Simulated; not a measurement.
# V2O8Eu4, a composed functional: a self-consistent calculation at fixed positions

Program: an electronic-structure code (development build), plane waves with its own PAW datasets. The cell is a slab in vacuum. It was generated, and needn't be a real material.

## Input

Lengths are in Å, energies in eV and positions fractional. Keys for the starting density, mixing and convergence are left out.

```yaml
crystal:
  lattice:
    - [3.958571, 0.0, 0.0]
    - [2.03878, -6.347507, 0.0]
    - [0.0, 0.0, 23.65303584]
  atoms:
    - { symbol: V, position: [0.981193, 0.067411, 0.38828795] }
    - { symbol: V, position: [0.91192, 0.202947, 0.54318075] }
    - { symbol: O, position: [0.498912, 0.043097, 0.38410142] }
    - { symbol: O, position: [0.378071, 0.196634, 0.54783447] }
    - { symbol: O, position: [0.924834, 0.133223, 0.46414002] }
    - { symbol: O, position: [0.857812, 0.280652, 0.61895247] }
    - { symbol: O, position: [0.123611, 0.781973, 0.408561] }
    - { symbol: O, position: [0.052209, 0.924161, 0.56124681] }
    - { symbol: O, position: [0.853664, 0.319665, 0.3593619] }
    - { symbol: O, position: [0.779514, 0.474878, 0.5196335] }
    - { symbol: Eu, position: [0.315843, 0.398128, 0.43688185] }
    - { symbol: Eu, position: [0.233858, 0.563543, 0.59355203] }
    - { symbol: Eu, position: [0.564908, 0.848502, 0.48714427] }
    - { symbol: Eu, position: [0.484788, 0.005235, 0.6406381] }
kpoints:
  mp_grid: { grid: [5, 3, 1], shift: [0.0, 0.5, 0.0] }
magnetization:
  spin_polarized: false
scf:
  occupations: { method: cold, width: 0.2621 }
hamiltonian:
  pseudopotentials: { kind: paw }
  xc: { exchange: r2scan, correlation: pbe }
efield:
  axis: 3
  dipole_correction: true
  amplitude: -0.229
basis:
  ecutwfc: 500
```

## Result

- Free energy: -45484.0555 eV per cell, -3248.8611 eV per atom (its zero depends on the PAW datasets)
- Energy extrapolated to zero smearing: -45483.9640 eV per cell
- Valence electrons: 142
- k-points at the start of the run: 8
- Spin: not polarised

Electrons near each atom are the smooth valence density's integral over a sphere (radii in Å: V 1.40, O 0.95, Eu 1.40). The spheres may overlap, only waves up to 11 Å⁻¹ are summed, and the values aren't ionic charges.

| Atom | Electrons |
|---|---|
| V 1 | 13.56 |
| V 2 | 14.06 |
| O 3 | 5.69 |
| O 4 | 5.81 |
| O 5 | 5.82 |
| O 6 | 5.70 |
| O 7 | 5.67 |
| O 8 | 5.76 |
| O 9 | 5.65 |
| O 10 | 5.75 |
| Eu 11 | 14.61 |
| Eu 12 | 14.67 |
| Eu 13 | 14.64 |
| Eu 14 | 14.66 |

Long-wave Fourier components of the smooth valence density, as its integral over the cell times exp(-iG·r), in electrons:

| h k l | d, Å | Re | Im |
|---|---|---|---|
| 0 0 1 | 23.653 | -120 | 5.21 |
| 0 0 2 | 11.826 | 65.6 | -6.00 |
| 0 0 3 | 7.884 | -9.03 | 2.59 |
| 0 1 0 | 6.348 | 19.7 | -21.7 |
| 0 1 1 | 6.131 | -17.9 | 16.8 |
| 0 1 -1 | 6.131 | -10.5 | 17.9 |
| 0 0 4 | 5.913 | -24.7 | 0.88 |
| 0 1 2 | 5.593 | 5.75 | -3.42 |
| 0 1 -2 | 5.593 | -2.24 | -10.3 |
| 0 1 3 | 4.944 | 7.74 | -10.9 |
| 0 1 -3 | 4.944 | 8.26 | 3.74 |
| 0 0 5 | 4.731 | 28.3 | -0.73 |
| 0 1 4 | 4.327 | -13.3 | 16.3 |
| 0 1 -4 | 4.327 | -2.78 | 0.98 |

This state isn't known to be the ground state.
